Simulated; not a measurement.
# Er2Se6, a composed functional: a self-consistent calculation at fixed positions

Program: an electronic-structure code (development build), plane waves with its own PAW datasets. The cell is a known structure type with other elements put in, then strained and with its atoms displaced. It was generated, and needn't be a real material.

## Input

Lengths are in Å, energies in eV and positions fractional. Keys for the starting density, mixing and convergence are left out.

```yaml
crystal:
  lattice:
    - [3.907875, -0.001676, 0.002533]
    - [1.95889, -11.540924, 0.009071]
    - [-0.002534, 0.002642, -3.919882]
  atoms:
    - { symbol: Er, position: [0.315553, 0.345091, 0.221602] }
    - { symbol: Er, position: [0.711723, 0.658282, 0.798843] }
    - { symbol: Se, position: [0.233249, 0.585415, 0.264019] }
    - { symbol: Se, position: [0.813911, 0.406412, 0.696591] }
    - { symbol: Se, position: [0.860363, 0.148873, 0.307217] }
    - { symbol: Se, position: [0.136629, 0.864436, 0.749462] }
    - { symbol: Se, position: [0.488083, 0.143793, 0.824534] }
    - { symbol: Se, position: [0.578527, 0.85792, 0.184227] }
kpoints:
  mp_grid: { grid: [5, 2, 5], shift: [0.5, 0.0, 0.5] }
magnetization:
  spin_polarized: false
scf:
  occupations: { method: fermi_dirac, width: 0.0255 }
  lower_state_search: "off"
hamiltonian:
  pseudopotentials: { kind: paw }
  xc: { exchange: { rpw86: 0.37, slater: 0.63 }, correlation: pbesol }
basis:
  ecutwfc: 420
```

## Result

- Free energy: -56332.5405 eV per cell, -7041.5676 eV per atom (its zero depends on the PAW datasets)
- Energy extrapolated to zero smearing: -56332.4836 eV per cell
- Valence electrons: 140
- k-points at the start of the run: 26
- Spin: not polarised

Electrons near each atom are the smooth valence density's integral over a sphere (radii in Å: Er 1.40, Se 1.40). The spheres may overlap, only waves up to 11 Å⁻¹ are summed, and the values aren't ionic charges.

| Atom | Electrons |
|---|---|
| Er 1 | 20.10 |
| Er 2 | 20.04 |
| Se 3 | 15.13 |
| Se 4 | 15.11 |
| Se 5 | 14.99 |
| Se 6 | 14.91 |
| Se 7 | 15.00 |
| Se 8 | 14.95 |

Long-wave Fourier components of the smooth valence density, as its integral over the cell times exp(-iG·r), in electrons:

| h k l | d, Å | Re | Im |
|---|---|---|---|
| 0 1 0 | 11.540 | -11.0 | -1.33 |
| 0 2 0 | 5.770 | -14.9 | 1.55 |
| 0 0 1 | 3.920 | 9.07 | -0.70 |
| 1 1 0 | 3.854 | -7.75 | 4.56 |
| 1 0 0 | 3.853 | -11.7 | 5.05 |
| 0 3 0 | 3.847 | -8.45 | 2.31 |
| 0 1 -1 | 3.713 | 18.7 | 3.93 |
| 0 1 1 | 3.710 | -10.9 | 8.78 |
| 1 2 0 | 3.485 | 26.2 | -2.38 |
| 1 -1 0 | 3.483 | 0.20 | 2.29 |
| 0 2 -1 | 3.244 | -11.6 | -0.89 |
| 0 2 1 | 3.240 | -0.06 | -1.27 |
| 1 3 0 | 2.984 | 17.8 | -2.88 |
| 1 -2 0 | 2.981 | -9.32 | -6.68 |

This state isn't known to be the ground state.
